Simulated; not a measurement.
# PbDyAu5Sc2Ga2, a composed functional +U: a self-consistent calculation at fixed positions

Program: an electronic-structure code (development build), plane waves with its own PAW datasets. The cell is a stack of two films. It was generated, and needn't be a real material.

## Input

Lengths are in Å, energies in eV and positions fractional. Keys for the starting density, mixing and convergence are left out.

```yaml
crystal:
  lattice:
    - [4.645666, 0.006035, -0.002675]
    - [2.328059, 4.05798, 0.007468]
    - [-0.00698, 0.026533, 12.666299]
  atoms:
    - { symbol: Pb, position: [0.452845, 0.315108, 0.09094] }
    - { symbol: Dy, position: [0.088878, 0.038449, 0.222279] }
    - { symbol: Au, position: [0.73665, 0.694459, 0.160713] }
    - { symbol: Sc, position: [0.535995, 0.849668, 0.624143] }
    - { symbol: Sc, position: [0.982951, 0.088418, 0.940555] }
    - { symbol: Ga, position: [0.878314, 0.202897, 0.478546] }
    - { symbol: Ga, position: [0.186224, 0.562704, 0.787221] }
    - { symbol: Au, position: [0.243921, 0.48363, 0.552129] }
    - { symbol: Au, position: [0.575931, 0.907015, 0.858193] }
    - { symbol: Au, position: [0.533961, 0.854343, 0.408198] }
    - { symbol: Au, position: [0.903659, 0.220661, 0.701886] }
kpoints:
  mp_grid: { grid: [5, 5, 2], shift: [0.0, 0.5, 0.5] }
magnetization:
  spin_polarized: false
scf:
  occupations: { method: methfessel_paxton, width: 0.043 }
hamiltonian:
  pseudopotentials: { kind: paw }
  xc: { exchange: { pbe: 0.81, b88: 0.19 }, correlation: pbe }
  hubbard:
    projectors: all-electron-ortho-atomic
    sites: [{ species: Dy, l: f, u_eff: 4.03 }]
basis:
  ecutwfc: 420
```

## Result

- Free energy: -100153.4136 eV per cell, -9104.8558 eV per atom (its zero depends on the PAW datasets)
- Energy extrapolated to zero smearing: -100153.4131 eV per cell
- Valence electrons: 177
- k-points at the start of the run: 25
- Spin: not polarised

Electrons near each atom are the smooth valence density's integral over a sphere (radii in Å: Pb 1.40, Dy 1.40, Au 1.40, Sc 1.40, Ga 1.40). The spheres may overlap, only waves up to 11 Å⁻¹ are summed, and the values aren't ionic charges.

| Atom | Electrons |
|---|---|
| Pb 1 | 12.25 |
| Dy 2 | 18.08 |
| Au 3 | 18.04 |
| Sc 4 | 9.61 |
| Sc 5 | 9.50 |
| Ga 6 | 11.91 |
| Ga 7 | 11.94 |
| Au 8 | 17.88 |
| Au 9 | 17.93 |
| Au 10 | 17.79 |
| Au 11 | 17.89 |

Eigenvalues of the Hubbard occupation matrices (for one spin):

- Dy 2 4f: 0.00 0.01 0.95 0.98 0.99 0.99 0.99

Long-wave Fourier components of the smooth valence density, as its integral over the cell times exp(-iG·r), in electrons:

| h k l | d, Å | Re | Im |
|---|---|---|---|
| 0 0 1 | 12.666 | -9.66 | 7.77 |
| 0 0 2 | 6.333 | -8.31 | -14.6 |
| 0 0 3 | 4.222 | -38.7 | -2.13 |
| 0 1 0 | 4.055 | 19.6 | 1.07 |
| 1 1 0 | 4.036 | -8.47 | -17.1 |
| 1 0 0 | 4.027 | -0.48 | 7.16 |
| 0 1 1 | 3.867 | 16.0 | -7.02 |
| 0 1 -1 | 3.857 | -1.61 | 12.5 |
| 1 1 1 | 3.846 | -18.6 | 8.33 |
| 1 1 -1 | 3.844 | 11.6 | 5.87 |
| 1 0 -1 | 3.841 | -5.24 | 3.74 |
| 1 0 1 | 3.834 | 4.38 | 9.57 |
| 0 1 2 | 3.422 | -21.1 | 15.3 |
| 0 1 -2 | 3.408 | 4.55 | -31.6 |

This state isn't known to be the ground state.
